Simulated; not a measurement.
# Mg2Cl4, r2SCAN: a self-consistent calculation at fixed positions

Program: an electronic-structure code (development build), plane waves with its own PAW datasets. The cell is a known structure type with other elements put in, at an estimated volume. It was generated, and needn't be a real material.

## Input

Lengths are in Å, energies in eV and positions fractional. Keys for the starting density, mixing and convergence are left out.

```yaml
crystal:
  lattice:
    - [5.665997, 0.0, 0.0]
    - [0.0, 5.665997, 0.0]
    - [0.0, 0.0, 3.697678]
  atoms:
    - { symbol: Mg, position: [0.0, 0.0, 0.0] }
    - { symbol: Mg, position: [0.5, 0.5, 0.5] }
    - { symbol: Cl, position: [0.3028, 0.3028, 0.0] }
    - { symbol: Cl, position: [0.1972, 0.8028, 0.5] }
    - { symbol: Cl, position: [0.6972, 0.6972, 0.0] }
    - { symbol: Cl, position: [0.8028, 0.1972, 0.5] }
kpoints:
  mp_grid: { grid: [3, 3, 5], shift: [0.0, 0.0, 0.0] }
magnetization:
  spin_polarized: false
scf:
  occupations: { method: fermi_dirac }
  lower_state_search: "off"
hamiltonian:
  pseudopotentials: { kind: paw }
  xc: r2scan
total_charge: 1
basis:
  ecutwfc: 500
```

## Result

- Free energy: -8202.5375 eV per cell, -1367.0896 eV per atom (its zero depends on the PAW datasets)
- Energy extrapolated to zero smearing: -8202.4593 eV per cell
- Valence electrons: 47
- k-points at the start of the run: 9
- Spin: not polarised

Electrons near each atom are the smooth valence density's integral over a sphere (radii in Å: Mg 1.40, Cl 1.28). The spheres may overlap, only waves up to 11 Å⁻¹ are summed, and the values aren't ionic charges.

| Atom | Electrons |
|---|---|
| Mg 1 | 9.11 |
| Mg 2 | 9.11 |
| Cl 3 | 6.20 |
| Cl 4 | 6.20 |
| Cl 5 | 6.20 |
| Cl 6 | 6.20 |

Long-wave Fourier components of the smooth valence density, as its integral over the cell times exp(-iG·r), in electrons:

| h k l | d, Å | Re | Im |
|---|---|---|---|
| 1 1 0 | 4.006 | 17.6 | 0.00 |
| 1 -1 0 | 4.006 | 17.6 | 0.00 |
| 0 1 1 | 3.097 | 9.52 | 0.00 |
| 0 1 -1 | 3.097 | 9.52 | 0.00 |
| 1 0 1 | 3.097 | 9.52 | 0.00 |
| 1 0 -1 | 3.097 | 9.52 | 0.00 |
| 0 2 0 | 2.833 | 3.74 | 0.00 |
| 2 0 0 | 2.833 | 3.74 | 0.00 |
| 1 1 1 | 2.717 | -10.7 | 0.00 |
| 1 1 -1 | 2.717 | -10.7 | 0.00 |
| 1 -1 1 | 2.717 | 10.7 | 0.00 |
| 1 -1 -1 | 2.717 | 10.7 | 0.00 |
| 1 2 0 | 2.534 | 6.14 | 0.00 |
| 1 -2 0 | 2.534 | -6.14 | 0.00 |

This state isn't known to be the ground state.
